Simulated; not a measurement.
# NiAgO2, PBE +U: a self-consistent calculation at fixed positions

Program: an electronic-structure code (development build), plane waves with its own PAW datasets. The cell is strained, with displaced atoms. It was generated, and needn't be a real material.

## Input

Lengths are in Å, energies in eV and positions fractional. Keys for the starting density, mixing and convergence are left out.

```yaml
crystal:
  lattice:
    - [2.983662, -0.001736, -0.005536]
    - [-1.493334, 2.575647, 0.006751]
    - [-0.010531, -1.706934, 6.189185]
  atoms:
    - { symbol: Ni, position: [0.512448, 0.943492, 0.515479] }
    - { symbol: Ag, position: [0.964341, 0.956637, 0.983046] }
    - { symbol: O, position: [0.109846, 0.228227, 0.347681] }
    - { symbol: O, position: [0.875846, 0.783599, 0.639196] }
kpoints:
  mp_grid: { grid: [7, 7, 3], shift: [0.5, 0.0, 0.0] }
magnetization:
  spin_polarized: true
scf:
  occupations: { method: fermi_dirac }
hamiltonian:
  pseudopotentials: { kind: paw }
  xc: pbe
  hubbard:
    projectors: all-electron-ortho-atomic
    sites: [{ species: Ni, l: d, u_eff: 6.27 }]
basis:
  ecutwfc: 420
```

## Result

- Free energy: -14558.9439 eV per cell, -3639.7360 eV per atom (its zero depends on the PAW datasets)
- Energy extrapolated to zero smearing: -14558.9211 eV per cell
- Valence electrons: 49
- k-points at the start of the run: 74
- Spin: collinear
- Total spin moment of the cell: about 1.0 μB

Electrons near each atom are the smooth valence density's integral over a sphere (radii in Å: Ni 1.38, Ag 1.40, O 0.95). The spheres may overlap, only waves up to 11 Å⁻¹ are summed, and the values aren't ionic charges. The spin moments are the program's own, from other spheres that don't overlap.

| Atom | Electrons | Spin moment, μB |
|---|---|---|
| Ni 1 | 18.87 | 1.17 |
| Ag 2 | 18.01 | -0.04 |
| O 3 | 5.59 | -0.19 |
| O 4 | 5.80 | -0.08 |

Eigenvalues of the Hubbard occupation matrices (spin up; spin down):

- Ni 1 3d: 0.83 0.94 0.99 0.99 0.99; 0.21 0.27 0.99 0.99 0.99

Long-wave Fourier components of the smooth valence density, as its integral over the cell times exp(-iG·r), in electrons:

| h k l | d, Å | Re | Im |
|---|---|---|---|
| 0 0 1 | 6.192 | -6.40 | 3.11 |
| 0 0 2 | 3.096 | 23.6 | -0.08 |
| 1 -1 0 | 2.560 | 5.99 | 5.14 |
| 1 0 0 | 2.555 | 4.24 | 3.70 |
| 0 1 -1 | 2.549 | 5.04 | -4.01 |
| 1 0 -1 | 2.487 | 23.5 | 1.46 |
| 1 -1 1 | 2.485 | 21.3 | -5.45 |
| 0 1 0 | 2.483 | 23.1 | 7.07 |
| 1 -1 -1 | 2.262 | 13.7 | -5.60 |
| 1 0 1 | 2.254 | 13.7 | 0.57 |
| 0 1 -2 | 2.249 | 12.6 | 7.37 |
| 1 0 -2 | 2.121 | -7.19 | -0.96 |
| 0 1 1 | 2.119 | -7.86 | 0.54 |
| 1 -1 2 | 2.116 | -4.99 | 7.03 |

This state isn't known to be the ground state.
